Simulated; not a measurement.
# BaTe, PBE: a self-consistent calculation at fixed positions

Program: an electronic-structure code (development build), plane waves with its own PAW datasets. The cell is disordered. It was generated, and needn't be a real material.

## Input

Lengths are in Å, energies in eV and positions fractional. Keys for the starting density, mixing and convergence are left out.

```yaml
crystal:
  lattice:
    - [4.695495, 0.503939, -0.309372]
    - [0.351078, 4.054441, -1.038241]
    - [0.494773, -0.243754, 4.582673]
  atoms:
    - { symbol: Ba, position: [0.042235, 0.034938, 0.20307] }
    - { symbol: Te, position: [0.619751, 0.496654, 0.819463] }
kpoints:
  mp_grid: { grid: [4, 5, 4], shift: [0.0, 0.5, 0.0] }
magnetization:
  spin_polarized: false
scf:
  occupations: { method: fermi_dirac }
  lower_state_search: "off"
hamiltonian:
  pseudopotentials: { kind: paw }
  xc: pbe
basis:
  ecutwfc: 420
```

## Result

- Free energy: -12932.4093 eV per cell, -6466.2047 eV per atom (its zero depends on the PAW datasets)
- Energy extrapolated to zero smearing: -12932.4093 eV per cell
- Valence electrons: 26
- k-points at the start of the run: 42
- Spin: not polarised

Electrons near each atom are the smooth valence density's integral over a sphere (radii in Å: Ba 1.40, Te 1.40). The spheres may overlap, only waves up to 11 Å⁻¹ are summed, and the values aren't ionic charges.

| Atom | Electrons |
|---|---|
| Ba 1 | 7.37 |
| Te 2 | 14.20 |

Long-wave Fourier components of the smooth valence density, as its integral over the cell times exp(-iG·r), in electrons:

| h k l | d, Å | Re | Im |
|---|---|---|---|
| 1 0 0 | 4.612 | -3.52 | 7.14 |
| 0 0 1 | 4.399 | 6.93 | 5.76 |
| 0 1 0 | 3.923 | -6.63 | -1.36 |
| 0 1 -1 | 3.497 | -2.57 | 13.5 |
| 1 1 0 | 3.381 | 11.5 | -8.96 |
| 1 0 1 | 3.355 | -9.47 | -7.96 |
| 1 0 -1 | 3.035 | 4.82 | 11.9 |
| 1 1 -1 | 2.960 | -0.30 | -6.43 |
| 1 -1 0 | 2.707 | 8.82 | -5.98 |
| 1 -1 1 | 2.640 | 8.32 | 0.28 |
| 0 1 1 | 2.569 | -3.04 | -9.76 |
| 1 1 1 | 2.468 | 6.59 | 0.79 |
| 2 0 0 | 2.306 | 1.99 | -7.92 |
| 0 1 -2 | 2.225 | 3.14 | 6.45 |

This state isn't known to be the ground state.
